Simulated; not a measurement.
# Bi2Na5, PBE: a self-consistent calculation at fixed positions

Program: an electronic-structure code (development build), plane waves with its own PAW datasets. The cell is a crystal's, with a point defect. It was generated, and needn't be a real material.

## Input

Lengths are in Å, energies in eV and positions fractional. Keys for the starting density, mixing and convergence are left out.

```yaml
crystal:
  lattice:
    - [5.416615, 0.031008, 0.020521]
    - [-2.681454, 4.77824, -0.085306]
    - [0.036368, -0.15357, 9.788738]
  atoms:
    - { symbol: Bi, position: [0.351958, 0.661483, 0.262824] }
    - { symbol: Bi, position: [0.658451, 0.325163, 0.74579] }
    - { symbol: Na, position: [0.000759, 0.988621, 0.251991] }
    - { symbol: Na, position: [0.971308, 0.968857, 0.74475] }
    - { symbol: Na, position: [0.33116, 0.676287, 0.570694] }
    - { symbol: Na, position: [0.677519, 0.332739, 0.082188] }
    - { symbol: Na, position: [0.684894, 0.328906, 0.404322] }
kpoints:
  mp_grid: { grid: [4, 4, 2], shift: [0.0, 0.0, 0.0] }
magnetization:
  spin_polarized: false
scf:
  occupations: { method: cold, width: 0.0115 }
  lower_state_search: "off"
hamiltonian:
  pseudopotentials: { kind: paw }
  xc: pbe
basis:
  ecutwfc: 420
```

## Result

- Free energy: -32226.7513 eV per cell, -4603.8216 eV per atom (its zero depends on the PAW datasets)
- Energy extrapolated to zero smearing: -32226.7512 eV per cell
- Valence electrons: 75
- k-points at the start of the run: 20
- Spin: not polarised

Electrons near each atom are the smooth valence density's integral over a sphere (radii in Å: Bi 1.40, Na 1.40). The spheres may overlap, only waves up to 11 Å⁻¹ are summed, and the values aren't ionic charges.

| Atom | Electrons |
|---|---|
| Bi 1 | 12.91 |
| Bi 2 | 12.86 |
| Na 3 | 8.27 |
| Na 4 | 8.26 |
| Na 5 | 8.25 |
| Na 6 | 8.19 |
| Na 7 | 8.24 |

Long-wave Fourier components of the smooth valence density, as its integral over the cell times exp(-iG·r), in electrons:

| h k l | d, Å | Re | Im |
|---|---|---|---|
| 0 0 1 | 9.785 | -9.29 | -5.38 |
| 0 0 2 | 4.893 | -27.0 | -4.42 |
| 0 1 0 | 4.792 | -7.12 | -4.90 |
| 1 0 0 | 4.739 | -8.13 | 8.92 |
| 1 -1 0 | 4.692 | -7.98 | -5.90 |
| 0 1 -1 | 4.358 | -5.18 | -9.87 |
| 1 0 -1 | 4.280 | 12.2 | 4.24 |
| 1 -1 1 | 4.268 | 13.9 | -5.18 |
| 0 1 1 | 4.251 | 10.9 | -3.67 |
| 1 0 1 | 4.250 | -5.75 | 8.60 |
| 1 -1 -1 | 4.195 | -5.58 | -8.01 |
| 0 1 -2 | 3.478 | -13.7 | -4.25 |
| 1 -1 2 | 3.425 | -9.41 | 0.64 |
| 1 0 -2 | 3.419 | -4.80 | -1.76 |

This state isn't known to be the ground state.
